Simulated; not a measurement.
# N6Mg6B2O, a composed functional: a self-consistent calculation at fixed positions

Program: an electronic-structure code (development build), plane waves with its own PAW datasets. The cell is a crystal's, with a point defect. It was generated, and needn't be a real material.

## Input

Lengths are in Å, energies in eV and positions fractional. Keys for the starting density, mixing and convergence are left out.

```yaml
crystal:
  lattice:
    - [1.831854, 3.213004, 0.021841]
    - [-1.754874, 3.168565, 0.013725]
    - [0.036713, 0.092896, 16.410711]
  atoms:
    - { symbol: "N", position: [0.336896, 0.331581, 0.250707] }
    - { symbol: "N", position: [0.667996, 0.659723, 0.748004] }
    - { symbol: "N", position: [0.999894, 0.002312, 0.083948] }
    - { symbol: "N", position: [0.004321, 0.989275, 0.583017] }
    - { symbol: "N", position: [0.011024, 0.988061, 0.416907] }
    - { symbol: "N", position: [0.002409, 0.997717, 0.917963] }
    - { symbol: Mg, position: [0.329125, 0.345789, 0.124891] }
    - { symbol: Mg, position: [0.66368, 0.668043, 0.623424] }
    - { symbol: Mg, position: [0.343757, 0.325499, 0.374923] }
    - { symbol: Mg, position: [0.674783, 0.654552, 0.877258] }
    - { symbol: Mg, position: [0.003178, 0.995859, 0.250398] }
    - { symbol: Mg, position: [0.997674, 0.003893, 0.750754] }
    - { symbol: B, position: [0.003123, 0.005398, 0.000617] }
    - { symbol: B, position: [0.994294, 0.001325, 0.49849] }
    - { symbol: O, position: [0.215366, 0.371285, 0.973962] }
kpoints:
  mp_grid: { grid: [6, 6, 2], shift: [0.0, 0.0, 0.0] }
magnetization:
  spin_polarized: false
scf:
  occupations: { method: gaussian, width: 0.1115 }
  lower_state_search: "off"
hamiltonian:
  pseudopotentials: { kind: paw }
  xc: { exchange: r2scan, correlation: pbe }
basis:
  ecutwfc: 500
```

## Result

- Free energy: -14758.7540 eV per cell, -983.9169 eV per atom (its zero depends on the PAW datasets)
- Energy extrapolated to zero smearing: -14758.7517 eV per cell
- Valence electrons: 102
- k-points at the start of the run: 40
- Spin: not polarised

Electrons near each atom are the smooth valence density's integral over a sphere (radii in Å: N 1.02, Mg 1.40, B 1.15, O 0.95). The spheres may overlap, only waves up to 11 Å⁻¹ are summed, and the values aren't ionic charges.

| Atom | Electrons |
|---|---|
| N 1 | 4.94 |
| N 2 | 4.93 |
| N 3 | 5.15 |
| N 4 | 5.12 |
| N 5 | 5.18 |
| N 6 | 5.07 |
| Mg 7 | 9.29 |
| Mg 8 | 9.29 |
| Mg 9 | 9.29 |
| Mg 10 | 9.23 |
| Mg 11 | 9.35 |
| Mg 12 | 9.36 |
| B 13 | 4.27 |
| B 14 | 4.19 |
| O 15 | 5.51 |

Long-wave Fourier components of the smooth valence density, as its integral over the cell times exp(-iG·r), in electrons:

| h k l | d, Å | Re | Im |
|---|---|---|---|
| 0 0 1 | 16.410 | 5.85 | 0.68 |
| 0 0 2 | 8.205 | -7.65 | 1.78 |
| 0 0 3 | 5.470 | 5.20 | 2.83 |
| 0 0 4 | 4.103 | -7.79 | 3.10 |
| 0 0 5 | 3.282 | 2.88 | 4.05 |
| 1 1 0 | 3.190 | 10.6 | 2.56 |
| 1 0 0 | 3.159 | 14.4 | -4.60 |
| 1 1 1 | 3.138 | 20.4 | 1.40 |
| 1 1 -1 | 3.125 | -27.8 | 2.83 |
| 1 0 1 | 3.107 | -22.0 | -3.76 |
| 1 0 -1 | 3.097 | 25.1 | -4.74 |
| 0 1 0 | 3.094 | 9.44 | -3.07 |
| 0 1 1 | 3.041 | -26.6 | -4.48 |
| 0 1 -1 | 3.039 | 18.5 | -2.74 |

This state isn't known to be the ground state.
